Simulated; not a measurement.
# Lu, r2SCAN +U: a self-consistent calculation at fixed positions

Program: an electronic-structure code (development build), plane waves with its own PAW datasets. The cell is a known structure type with other elements put in, then strained and with its atoms displaced. It was generated, and needn't be a real material.

## Input

Lengths are in Å, energies in eV and positions fractional. Keys for the starting density, mixing and convergence are left out.

```yaml
crystal:
  lattice:
    - [-1.793835, 1.777896, 1.784109]
    - [1.799249, -1.800839, 1.812466]
    - [1.792163, 1.799167, -1.807052]
  atoms:
    - { symbol: Lu, position: [0.95418, 0.919526, 0.946328] }
kpoints:
  mp_grid: { grid: [7, 7, 7], shift: [0.0, 0.5, 0.0] }
magnetization:
  spin_polarized: false
scf:
  occupations: { method: fermi_dirac }
  lower_state_search: "off"
hamiltonian:
  pseudopotentials: { kind: paw }
  xc: r2scan
  hubbard:
    projectors: all-electron-ortho-atomic
    sites: [{ species: Lu, l: f, u_eff: 1.25 }]
basis:
  ecutwfc: 500
```

## Result

- Free energy: -14743.3305 eV per cell, -14743.3305 eV per atom (its zero depends on the PAW datasets)
- Energy extrapolated to zero smearing: -14743.3033 eV per cell
- Valence electrons: 25
- k-points at the start of the run: 172
- Spin: not polarised

Electrons near each atom are the smooth valence density's integral over a sphere (radii in Å: Lu 1.40). The spheres may overlap, only waves up to 11 Å⁻¹ are summed, and the values aren't ionic charges.

| Atom | Electrons |
|---|---|
| Lu 1 | 23.12 |

Eigenvalues of the Hubbard occupation matrices (for one spin):

- Lu 1 4f: 1.00 1.00 1.00 1.00 1.00 1.00 1.00

Long-wave Fourier components of the smooth valence density, as its integral over the cell times exp(-iG·r), in electrons:

| h k l | d, Å | Re | Im |
|---|---|---|---|
| 0 1 -1 | 2.553 | 15.2 | 2.59 |
| 0 1 0 | 2.545 | 13.5 | 7.46 |
| 1 0 -1 | 2.537 | 15.4 | -0.76 |
| 1 -1 0 | 2.535 | 15.0 | -3.32 |
| 0 0 1 | 2.533 | 14.5 | 5.08 |
| 1 0 0 | 2.520 | 14.7 | 4.35 |
| 1 1 -1 | 1.798 | 10.1 | 4.96 |
| 1 -1 -1 | 1.796 | 9.55 | -5.92 |
| 1 -1 1 | 1.788 | 11.1 | 1.33 |
| 0 2 -1 | 1.475 | 6.49 | 5.18 |
| 1 1 -2 | 1.471 | 8.21 | 0.98 |
| 1 -2 0 | 1.471 | 6.20 | -5.47 |
| 1 -2 1 | 1.470 | 7.65 | -3.11 |
| 0 1 -2 | 1.468 | 8.11 | -1.38 |

This state isn't known to be the ground state.
